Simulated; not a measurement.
# O4Ag2Mn2, r2SCAN +U: a self-consistent calculation at fixed positions

Program: an electronic-structure code (development build), plane waves with its own PAW datasets. The cell is a known structure type with other elements put in, at an estimated volume. It was generated, and needn't be a real material.

## Input

Lengths are in Å, energies in eV and positions fractional. Keys for the starting density, mixing and convergence are left out.

```yaml
crystal:
  lattice:
    - [2.98963325, 0.0, 0.0]
    - [-1.49481713, 2.58910235, 0.0]
    - [0.0, 0.0, 12.20199735]
  atoms:
    - { symbol: O, position: [0.3333, 0.6667, 0.0804] }
    - { symbol: O, position: [0.6666, 0.3333, 0.5804] }
    - { symbol: O, position: [0.3333, 0.6667, 0.4196] }
    - { symbol: O, position: [0.6667, 0.3334, 0.9196] }
    - { symbol: Ag, position: [0.3333, 0.6667, 0.25] }
    - { symbol: Ag, position: [0.6666, 0.3333, 0.75] }
    - { symbol: Mn, position: [0.0, 0.0, 0.0], spin: 4.5 }
    - { symbol: Mn, position: [0.0, 0.0, 0.5], spin: 4.5 }
kpoints:
  mp_grid: { grid: [7, 7, 2], shift: [0.0, 0.0, 0.5] }
magnetization:
  spin_polarized: true
scf:
  occupations: { method: fermi_dirac, width: 0.0213 }
hamiltonian:
  pseudopotentials: { kind: paw }
  xc: r2scan
  hubbard:
    projectors: all-electron-ortho-atomic
    sites: [{ species: Mn, l: d, u: 4.01, j: 0.51 }]
basis:
  ecutwfc: 500
```

## Result

- Free energy: -25287.7323 eV per cell, -3160.9665 eV per atom (its zero depends on the PAW datasets)
- Energy extrapolated to zero smearing: -25287.7308 eV per cell
- Valence electrons: 92
- k-points at the start of the run: 49
- Spin: collinear
- Total spin moment of the cell: about 8.0 μB

Electrons near each atom are the smooth valence density's integral over a sphere (radii in Å: O 0.95, Ag 1.40, Mn 1.40). The spheres may overlap, only waves up to 11 Å⁻¹ are summed, and the values aren't ionic charges. The spin moments are the program's own, from other spheres that don't overlap.

| Atom | Electrons | Spin moment, μB |
|---|---|---|
| O 1 | 5.78 | -0.07 |
| O 2 | 5.78 | -0.07 |
| O 3 | 5.78 | -0.07 |
| O 4 | 5.78 | -0.07 |
| Ag 5 | 18.18 | -0.01 |
| Ag 6 | 18.18 | -0.01 |
| Mn 7 | 15.10 | 3.58 |
| Mn 8 | 15.10 | 3.58 |

Long-wave Fourier components of the smooth valence density, as its integral over the cell times exp(-iG·r), in electrons:

| h k l | d, Å | Re | Im |
|---|---|---|---|
| 0 0 2 | 6.101 | 4.73 | 0.00 |
| 0 0 4 | 3.050 | 38.5 | 0.00 |
| 0 1 0 | 2.589 | -0.61 | 0.00 |
| 1 -1 0 | 2.589 | -0.60 | -0.01 |
| 1 0 0 | 2.589 | -0.60 | 0.00 |
| 0 1 1 | 2.533 | 25.6 | 0.00 |
| 0 1 -1 | 2.533 | -25.6 | 0.00 |
| 1 -1 1 | 2.533 | 25.6 | 0.01 |
| 1 -1 -1 | 2.533 | -25.6 | -0.01 |
| 1 0 1 | 2.533 | -25.6 | -0.01 |
| 1 0 -1 | 2.533 | 25.6 | 0.01 |
| 0 1 2 | 2.383 | 23.9 | 0.00 |
| 0 1 -2 | 2.383 | 23.9 | 0.00 |
| 1 -1 2 | 2.383 | 23.9 | 0.00 |

This state isn't known to be the ground state.
